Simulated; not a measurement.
# Bi2Pd2Cl2, HSE06: a self-consistent calculation at fixed positions

Program: an electronic-structure code (development build), plane waves with its own PAW datasets. The cell is a known structure type with other elements put in, at an estimated volume. It was generated, and needn't be a real material.

## Input

Lengths are in Å, energies in eV and positions fractional. Keys for the starting density, mixing and convergence are left out.

```yaml
crystal:
  lattice:
    - [3.99546915, 0.0, 0.0]
    - [0.0, 3.99546915, 0.0]
    - [0.0, 0.0, 7.5698215]
  atoms:
    - { symbol: Bi, position: [0.0, 0.5, 0.171], spin: 0.0 }
    - { symbol: Bi, position: [0.5, 0.0, 0.829], spin: 0.0 }
    - { symbol: Pd, position: [0.0, 0.0, 0.0], spin: 0.7 }
    - { symbol: Pd, position: [0.5, 0.5, 0.0], spin: 0.7 }
    - { symbol: Cl, position: [0.0, 0.5, 0.65], spin: 0.0 }
    - { symbol: Cl, position: [0.5, 0.0, 0.35], spin: 0.0 }
  symmetry: { detect: false, time_reversal: true }
kpoints:
  mp_grid: { grid: [2, 2, 1], shift: [0, 0, 0] }
magnetization:
  spin_polarized: true
scf:
  occupations: { method: methfessel_paxton, width: 0.0216 }
hamiltonian:
  pseudopotentials: { kind: paw }
  xc: hse06
basis:
  ecutwfc: 420
```

## Result

The hybrid ran on the mesh above. Its free energy and density were then corrected to a 5×5×3 mesh, by adding the change that a PBE run showed between the two meshes.

- Free energy: -40907.9828 eV per cell, -6817.9971 eV per atom (its zero depends on the PAW datasets)
- Valence electrons: 80
- k-points at the start of the run: 4
- Spin: collinear
- Total spin moment of the cell: about 0.1 μB

Electrons near each atom are the smooth valence density's integral over a sphere (radii in Å: Bi 1.40, Pd 1.40, Cl 1.28). The spheres may overlap, only waves up to 11 Å⁻¹ are summed, and the values aren't ionic charges. The spin moments are the program's own, from other spheres that don't overlap.

| Atom | Electrons | Spin moment, μB |
|---|---|---|
| Bi 1 | 13.37 | 0.03 |
| Bi 2 | 13.37 | 0.03 |
| Pd 3 | 18.22 | 0.07 |
| Pd 4 | 18.22 | 0.14 |
| Cl 5 | 6.18 | 0.03 |
| Cl 6 | 6.18 | 0.03 |

Long-wave Fourier components of the smooth valence density, as its integral over the cell times exp(-iG·r), in electrons:

| h k l | d, Å | Re | Im |
|---|---|---|---|
| 0 0 1 | 7.570 | 38.4 | 0.00 |
| 0 0 2 | 3.785 | 13.8 | 0.00 |
| 0 1 1 | 3.534 | 0.01 | 9.14 |
| 0 1 -1 | 3.534 | 0.01 | -9.14 |
| 1 0 1 | 3.534 | 0.01 | -9.14 |
| 1 0 -1 | 3.534 | 0.01 | 9.14 |
| 1 1 0 | 2.825 | 1.03 | 0.00 |
| 1 -1 0 | 2.825 | 1.03 | 0.00 |
| 0 1 2 | 2.748 | 0.01 | 17.7 |
| 0 1 -2 | 2.748 | 0.01 | -17.7 |
| 1 0 2 | 2.748 | 0.01 | -17.7 |
| 1 0 -2 | 2.748 | 0.01 | 17.7 |
| 1 1 1 | 2.647 | 17.8 | 0.00 |
| 1 1 -1 | 2.647 | 17.8 | 0.00 |

This state isn't known to be the ground state.
